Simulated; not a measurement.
# PtInZr, PBE: a self-consistent calculation at fixed positions

Program: an electronic-structure code (development build), plane waves with its own PAW datasets. The cell is a known structure type with other elements put in, then strained and with its atoms displaced. It was generated, and needn't be a real material.

## Input

Lengths are in Å, energies in eV and positions fractional. Keys for the starting density, mixing and convergence are left out.

```yaml
crystal:
  lattice:
    - [0.103145, 3.015422, 3.190956]
    - [3.162756, 0.037037, 3.257064]
    - [3.155557, 3.074331, 0.044235]
  atoms:
    - { symbol: Pt, position: [0.476117, 0.508328, 0.491781] }
    - { symbol: In, position: [0.002894, 0.968553, 0.029504] }
    - { symbol: Zr, position: [0.253581, 0.252023, 0.236814] }
kpoints:
  mp_grid: { grid: [5, 5, 5], shift: [0.0, 0.5, 0.5] }
magnetization:
  spin_polarized: false
scf:
  occupations: { method: fermi_dirac }
  lower_state_search: "off"
hamiltonian:
  pseudopotentials: { kind: paw }
  xc: pbe
basis:
  ecutwfc: 420
```

## Result

- Free energy: -22304.5208 eV per cell, -7434.8403 eV per atom (its zero depends on the PAW datasets)
- Energy extrapolated to zero smearing: -22304.4855 eV per cell
- Valence electrons: 43
- k-points at the start of the run: 63
- Spin: not polarised

Electrons near each atom are the smooth valence density's integral over a sphere (radii in Å: Pt 1.40, In 1.40, Zr 1.40). The spheres may overlap, only waves up to 11 Å⁻¹ are summed, and the values aren't ionic charges.

| Atom | Electrons |
|---|---|
| Pt 1 | 17.12 |
| In 2 | 11.83 |
| Zr 3 | 10.43 |

Long-wave Fourier components of the smooth valence density, as its integral over the cell times exp(-iG·r), in electrons:

| h k l | d, Å | Re | Im |
|---|---|---|---|
| 1 1 1 | 3.661 | -4.11 | 5.28 |
| 0 1 0 | 3.600 | -4.12 | -4.74 |
| 0 0 1 | 3.596 | -3.39 | -9.33 |
| 1 0 0 | 3.503 | -3.81 | -8.92 |
| 1 1 0 | 3.200 | 12.9 | 2.79 |
| 0 1 1 | 3.105 | 12.8 | -0.35 |
| 1 0 1 | 3.025 | 12.1 | 0.31 |
| 1 2 1 | 2.269 | 17.2 | 1.96 |
| 0 1 -1 | 2.207 | 16.2 | 0.88 |
| 1 1 2 | 2.202 | 16.4 | 0.96 |
| 1 0 -1 | 2.190 | 16.4 | 1.22 |
| 2 1 1 | 2.190 | 16.2 | 2.15 |
| 1 -1 0 | 2.134 | 15.6 | 0.29 |
| 2 2 1 | 1.935 | -1.33 | -3.57 |

This state isn't known to be the ground state.
